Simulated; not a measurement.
# N2, LC-ωPBE: a self-consistent calculation at fixed positions

Program: an electronic-structure code (development build), plane waves with its own PAW datasets. The system is an isolated atom, molecule or cluster in a periodic box.

## Input

Lengths are in Å, energies in eV and positions fractional. Keys for the starting density, mixing and convergence are left out.

```yaml
crystal:
  lattice:
    - [10.031812, 0.0, 0.0]
    - [0.0, 10.031812, 0.0]
    - [0.0, 0.0, 10.031812]
  atoms:
    - { symbol: "N", position: [0.5, 0.5, 0.412733259], spin: 0.5 }
    - { symbol: "N", position: [0.5, 0.5, 0.587266741], spin: 0.5 }
kpoints:
  mp_grid: { grid: [1, 1, 1], shift: [0, 0, 0] }
magnetization:
  spin_polarized: true
scf:
  occupations: { method: fermi_dirac }
hamiltonian:
  pseudopotentials: { kind: paw }
  xc: lc_wpbe
basis:
  ecutwfc: 420
total_charge: -1
```

## Result

- Free energy: -763.9080 eV per cell, -381.9540 eV per atom (its zero depends on the PAW datasets)
- Energy extrapolated to zero smearing: -763.9080 eV per cell
- Valence electrons: 11
- k-points at the start of the run: 1
- Spin: collinear
- Total spin moment of the cell: about 1.0 μB

Electrons near each atom are the smooth valence density's integral over a sphere (radii in Å: N 1.02). The spheres may overlap, only waves up to 11 Å⁻¹ are summed, and the values aren't ionic charges. The spin moments are the program's own, from other spheres that don't overlap.

| Atom | Electrons | Spin moment, μB |
|---|---|---|
| N 1 | 4.29 | 1.12 |
| N 2 | 4.34 | -0.41 |

Long-wave Fourier components of the smooth valence density, as its integral over the cell times exp(-iG·r), in electrons:

| h k l | d, Å | Re | Im |
|---|---|---|---|
| 0 0 1 | 10.032 | -8.84 | 0.09 |
| 0 1 0 | 10.032 | -10.4 | 0.00 |
| 1 0 0 | 10.032 | -10.4 | 0.00 |
| 0 1 1 | 7.094 | 8.41 | -0.08 |
| 0 1 -1 | 7.094 | 8.41 | 0.08 |
| 1 0 1 | 7.094 | 8.35 | -0.06 |
| 1 0 -1 | 7.094 | 8.35 | 0.06 |
| 1 1 0 | 7.094 | 9.88 | 0.00 |
| 1 -1 0 | 7.094 | 9.83 | 0.00 |
| 1 1 1 | 5.792 | -7.97 | 0.06 |
| 1 1 -1 | 5.792 | -7.97 | -0.06 |
| 1 -1 1 | 5.792 | -7.94 | 0.05 |
| 1 -1 -1 | 5.792 | -7.94 | -0.05 |
| 0 0 2 | 5.016 | 3.93 | -0.14 |

This state isn't known to be the ground state.
